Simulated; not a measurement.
# Pd2H8Rb4, r2SCAN: a self-consistent calculation at fixed positions

Program: an electronic-structure code (development build), plane waves with its own PAW datasets. The cell matches entry 1539873 of the Crystallography Open Database, at 0.971 times its volume per atom.

## Input

Lengths are in Å, energies in eV and positions fractional. Keys for the starting density, mixing and convergence are left out.

```yaml
crystal:
  lattice:
    - [5.769751, 0.0, 0.0]
    - [0.0, 5.769751, 0.0]
    - [0.0, 0.0, 8.411538]
  atoms:
    - { symbol: Pd, position: [0.0, 0.0, 0.0] }
    - { symbol: Pd, position: [0.5, 0.5, 0.5] }
    - { symbol: H, position: [0.2023, 0.2023, 0.0] }
    - { symbol: H, position: [0.2977, 0.7023, 0.5] }
    - { symbol: H, position: [0.7977, 0.7977, 0.0] }
    - { symbol: H, position: [0.7023, 0.2977, 0.5] }
    - { symbol: H, position: [0.0, 0.0, 0.1971] }
    - { symbol: H, position: [0.5, 0.5, 0.6971] }
    - { symbol: H, position: [0.5, 0.5, 0.3029] }
    - { symbol: H, position: [0.0, 0.0, 0.8029] }
    - { symbol: Rb, position: [0.0, 0.5, 0.25] }
    - { symbol: Rb, position: [0.0, 0.5, 0.75] }
    - { symbol: Rb, position: [0.5, 0.0, 0.25] }
    - { symbol: Rb, position: [0.5, 0.0, 0.75] }
kpoints:
  mp_grid: { grid: [3, 3, 2], shift: [0.5, 0.5, 0.0] }
magnetization:
  spin_polarized: false
scf:
  occupations: { method: fermi_dirac, width: 0.0352 }
  lower_state_search: "off"
hamiltonian:
  pseudopotentials: { kind: paw }
  xc: r2scan
basis:
  ecutwfc: 500
```

## Result

- Free energy: -27215.8280 eV per cell, -1943.9877 eV per atom (its zero depends on the PAW datasets)
- Energy extrapolated to zero smearing: -27215.8280 eV per cell
- Valence electrons: 80
- k-points at the start of the run: 6
- Spin: not polarised

Electrons near each atom are the smooth valence density's integral over a sphere (radii in Å: Pd 1.40, H 0.66, Rb 1.40). The spheres may overlap, only waves up to 11 Å⁻¹ are summed, and the values aren't ionic charges.

| Atom | Electrons |
|---|---|
| Pd 1 | 17.68 |
| Pd 2 | 17.68 |
| H 3 | 0.69 |
| H 4 | 0.69 |
| H 5 | 0.69 |
| H 6 | 0.69 |
| H 7 | 0.69 |
| H 8 | 0.69 |
| H 9 | 0.69 |
| H 10 | 0.69 |
| Rb 11 | 7.47 |
| Rb 12 | 7.47 |
| Rb 13 | 7.47 |
| Rb 14 | 7.47 |

Long-wave Fourier components of the smooth valence density, as its integral over the cell times exp(-iG·r), in electrons:

| h k l | d, Å | Re | Im |
|---|---|---|---|
| 0 1 1 | 4.758 | 32.5 | 0.00 |
| 0 1 -1 | 4.758 | 32.5 | 0.00 |
| 1 0 1 | 4.758 | 32.5 | 0.00 |
| 1 0 -1 | 4.758 | 32.5 | 0.00 |
| 0 0 2 | 4.206 | 5.97 | 0.00 |
| 1 1 0 | 4.080 | 9.36 | 0.00 |
| 1 -1 0 | 4.080 | 9.36 | 0.00 |
| 1 1 1 | 3.671 | -3.22 | 0.00 |
| 1 1 -1 | 3.671 | -3.22 | 0.00 |
| 1 -1 1 | 3.671 | 3.22 | 0.00 |
| 1 -1 -1 | 3.671 | 3.22 | 0.00 |
| 1 1 2 | 2.928 | 36.9 | 0.00 |
| 1 1 -2 | 2.928 | 36.9 | 0.00 |
| 1 -1 2 | 2.928 | 36.9 | 0.00 |

This state isn't known to be the ground state.
